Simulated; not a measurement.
# ZrRb2Cl6, a composed functional: a self-consistent calculation at fixed positions

Program: an electronic-structure code (development build), plane waves with its own PAW datasets. The cell is disordered. It was generated, and needn't be a real material.

## Input

Lengths are in Å, energies in eV and positions fractional. Keys for the starting density, mixing and convergence are left out.

```yaml
crystal:
  lattice:
    - [6.164031, 0.301822, -0.988318]
    - [-0.52463, 7.046032, -0.101999]
    - [0.404339, -1.262919, 6.145576]
  atoms:
    - { symbol: Zr, position: [0.796572, 0.144983, 0.721501] }
    - { symbol: Rb, position: [0.889153, 0.646917, 0.100214] }
    - { symbol: Rb, position: [0.369958, 0.264421, 0.115163] }
    - { symbol: Cl, position: [0.394105, 0.79492, 0.105421] }
    - { symbol: Cl, position: [0.136503, 0.851144, 0.755934] }
    - { symbol: Cl, position: [0.296097, 0.084152, 0.549879] }
    - { symbol: Cl, position: [0.260459, 0.505684, 0.722059] }
    - { symbol: Cl, position: [0.432883, 0.690919, 0.471846] }
    - { symbol: Cl, position: [0.887543, 0.245689, 0.294275] }
kpoints:
  mp_grid: { grid: [3, 3, 3], shift: [0.5, 0.0, 0.5] }
magnetization:
  spin_polarized: false
scf:
  occupations: { method: methfessel_paxton, width: 0.0552 }
  lower_state_search: "off"
hamiltonian:
  pseudopotentials: { kind: paw }
  xc: { exchange: b88, correlation: pbe }
basis:
  ecutwfc: 420
```

## Result

- Free energy: -17260.9373 eV per cell, -1917.8819 eV per atom (its zero depends on the PAW datasets)
- Energy extrapolated to zero smearing: -17260.9387 eV per cell
- Valence electrons: 72
- k-points at the start of the run: 14
- Spin: not polarised

Electrons near each atom are the smooth valence density's integral over a sphere (radii in Å: Zr 1.40, Rb 1.40, Cl 1.28). The spheres may overlap, only waves up to 11 Å⁻¹ are summed, and the values aren't ionic charges.

| Atom | Electrons |
|---|---|
| Zr 1 | 9.59 |
| Rb 2 | 7.46 |
| Rb 3 | 7.47 |
| Cl 4 | 6.15 |
| Cl 5 | 6.15 |
| Cl 6 | 6.15 |
| Cl 7 | 6.14 |
| Cl 8 | 6.10 |
| Cl 9 | 6.15 |

Long-wave Fourier components of the smooth valence density, as the integral over the cell of the density times exp(-iG·r), in electrons:

| h k l | d, Å | Re | Im |
|---|---|---|---|
| 0 1 0 | 6.887 | 3.39 | -1.74 |
| 1 0 0 | 6.212 | -0.49 | -10.2 |
| 0 0 1 | 6.098 | 0.01 | 3.59 |
| 0 1 -1 | 5.173 | -5.57 | -2.46 |
| 1 -1 0 | 4.723 | -7.19 | 4.26 |
| 1 0 -1 | 4.609 | -1.01 | -2.10 |
| 1 1 0 | 4.510 | 8.58 | -1.51 |
| 1 0 1 | 4.133 | 5.09 | 6.72 |
| 0 1 1 | 4.132 | -3.78 | 9.33 |
| 1 1 -1 | 4.092 | 2.38 | -5.28 |
| 1 -1 1 | 3.868 | -2.91 | -10.4 |
| 1 -1 -1 | 3.613 | 4.76 | -5.35 |
| 0 2 0 | 3.443 | -13.5 | -11.0 |
| 0 2 -1 | 3.333 | -7.75 | -6.00 |

This state isn't known to be the ground state.
